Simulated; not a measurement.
# F6TlCs3, PBE: a self-consistent calculation at fixed positions

Program: an electronic-structure code (development build), plane waves with its own PAW datasets. The cell is strained, with displaced atoms. It was generated, and needn't be a real material.

## Input

Lengths are in Å, energies in eV and positions fractional. Keys for the starting density, mixing and convergence are left out.

```yaml
crystal:
  lattice:
    - [0.032354, 6.930139, -0.084366]
    - [6.974936, 0.032354, 0.057024]
    - [3.463166, 3.541135, -4.829672]
  atoms:
    - { symbol: F, position: [0.999766, 0.306451, 0.986598] }
    - { symbol: F, position: [0.284311, 0.989301, 0.005187] }
    - { symbol: F, position: [0.001057, 0.716441, 0.009759] }
    - { symbol: F, position: [0.722062, 0.003223, 0.989323] }
    - { symbol: Tl, position: [0.010697, 0.991083, 0.998774] }
    - { symbol: F, position: [0.192593, 0.204734, 0.607105] }
    - { symbol: F, position: [0.801776, 0.785954, 0.410461] }
    - { symbol: Cs, position: [0.50807, 0.514297, 0.011902] }
    - { symbol: Cs, position: [0.782672, 0.28173, 0.46966] }
    - { symbol: Cs, position: [0.257454, 0.7516, 0.511279] }
kpoints:
  mp_grid: { grid: [3, 3, 4], shift: [0.5, 0.0, 0.5] }
magnetization:
  spin_polarized: false
scf:
  occupations: { method: fermi_dirac }
  lower_state_search: "off"
hamiltonian:
  pseudopotentials: { kind: paw }
  xc: pbe
basis:
  ecutwfc: 420
```

## Result

- Free energy: -33310.3548 eV per cell, -3331.0355 eV per atom (its zero depends on the PAW datasets)
- Energy extrapolated to zero smearing: -33310.3548 eV per cell
- Valence electrons: 82
- k-points at the start of the run: 18
- Spin: not polarised

Electrons near each atom are the smooth valence density's integral over a sphere (radii in Å: F 0.96, Tl 1.40, Cs 1.40). The spheres may overlap, only waves up to 11 Å⁻¹ are summed, and the values aren't ionic charges.

| Atom | Electrons |
|---|---|
| F 1 | 6.71 |
| F 2 | 6.77 |
| F 3 | 6.82 |
| F 4 | 6.73 |
| Tl 5 | 12.36 |
| F 6 | 6.79 |
| F 7 | 6.74 |
| Cs 8 | 6.68 |
| Cs 9 | 6.72 |
| Cs 10 | 6.71 |

Long-wave Fourier components of the smooth valence density, as its integral over the cell times exp(-iG·r), in electrons:

| h k l | d, Å | Re | Im |
|---|---|---|---|
| 0 1 0 | 5.694 | 16.0 | 1.91 |
| 1 0 1 | 5.691 | 18.6 | 0.14 |
| 0 1 1 | 5.604 | 19.1 | 2.23 |
| 1 0 0 | 5.559 | 20.4 | -0.35 |
| 1 1 1 | 4.939 | 11.8 | 0.68 |
| 1 -1 0 | 4.892 | 10.0 | -0.93 |
| 0 0 1 | 4.814 | 19.6 | -0.05 |
| 0 2 1 | 3.487 | 32.8 | 0.96 |
| 1 -1 1 | 3.482 | 1.55 | -0.27 |
| 2 0 1 | 3.464 | 32.3 | -3.08 |
| 1 1 2 | 3.458 | 5.05 | -1.40 |
| 1 1 0 | 3.438 | 4.03 | -2.59 |
| 1 -1 -1 | 3.382 | 5.00 | -1.52 |
| 1 2 1 | 2.977 | -4.10 | 2.31 |

This state isn't known to be the ground state.
